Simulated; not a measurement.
# Se7KP2Ga, PBE: a self-consistent calculation at fixed positions

Program: an electronic-structure code (development build), plane waves with its own PAW datasets. The cell is a known structure type with other elements put in, then strained and with its atoms displaced. It was generated, and needn't be a real material.

## Input

Lengths are in Å, energies in eV and positions fractional. Keys for the starting density, mixing and convergence are left out.

```yaml
crystal:
  lattice:
    - [4.510113, 5.199139, -0.024266]
    - [4.527568, -5.214461, 0.02442]
    - [1.009624, 0.028759, -6.519029]
  atoms:
    - { symbol: Se, position: [0.699503, 0.635793, 0.29803] }
    - { symbol: Se, position: [0.373774, 0.298493, 0.720321] }
    - { symbol: Se, position: [0.903281, 0.537576, 0.816217] }
    - { symbol: Se, position: [0.487192, 0.137095, 0.18018] }
    - { symbol: K, position: [0.912293, 0.067636, 0.51619] }
    - { symbol: P, position: [0.962178, 0.640821, 0.093951] }
    - { symbol: P, position: [0.347078, 0.051437, 0.891598] }
    - { symbol: Ga, position: [0.488763, 0.488736, 0.007935] }
    - { symbol: Se, position: [0.030322, 0.955522, 0.998841] }
    - { symbol: Se, position: [0.16854, 0.540899, 0.257787] }
    - { symbol: Se, position: [0.464125, 0.82081, 0.728757] }
kpoints:
  mp_grid: { grid: [3, 3, 3], shift: [0.0, 0.0, 0.0] }
magnetization:
  spin_polarized: false
scf:
  occupations: { method: fermi_dirac }
  lower_state_search: "off"
hamiltonian:
  pseudopotentials: { kind: paw }
  xc: pbe
basis:
  ecutwfc: 420
```

## Result

- Free energy: -45117.8004 eV per cell, -4101.6182 eV per atom (its zero depends on the PAW datasets)
- Energy extrapolated to zero smearing: -45117.7962 eV per cell
- Valence electrons: 144
- k-points at the start of the run: 14
- Spin: not polarised

Electrons near each atom are the smooth valence density's integral over a sphere (radii in Å: Se 1.40, K 1.40, P 1.39, Ga 1.40). The spheres may overlap, only waves up to 11 Å⁻¹ are summed, and the values aren't ionic charges.

| Atom | Electrons |
|---|---|
| Se 1 | 15.14 |
| Se 2 | 15.43 |
| Se 3 | 15.16 |
| Se 4 | 14.99 |
| K 5 | 7.78 |
| P 6 | 5.69 |
| P 7 | 5.54 |
| Ga 8 | 11.78 |
| Se 9 | 15.29 |
| Se 10 | 15.24 |
| Se 11 | 15.03 |

Long-wave Fourier components of the smooth valence density, as its integral over the cell times exp(-iG·r), in electrons:

| h k l | d, Å | Re | Im |
|---|---|---|---|
| 0 1 0 | 6.795 | -16.1 | 8.20 |
| 1 0 0 | 6.763 | -13.8 | -7.24 |
| 0 0 1 | 6.519 | 27.5 | 1.01 |
| 1 -1 0 | 5.207 | 14.3 | -19.3 |
| 1 0 1 | 5.009 | 7.68 | -11.0 |
| 0 1 1 | 4.987 | 2.02 | 9.21 |
| 1 1 0 | 4.466 | -15.7 | 8.24 |
| 0 1 -1 | 4.465 | -5.24 | -6.05 |
| 1 0 -1 | 4.431 | -5.33 | -2.28 |
| 1 -1 1 | 4.087 | 5.32 | -22.4 |
| 1 -1 -1 | 4.050 | 6.52 | -22.3 |
| 1 1 1 | 3.979 | 25.3 | 4.18 |
| 1 1 -1 | 3.446 | -7.38 | 7.36 |
| 0 2 0 | 3.398 | 24.5 | -18.3 |

This state isn't known to be the ground state.
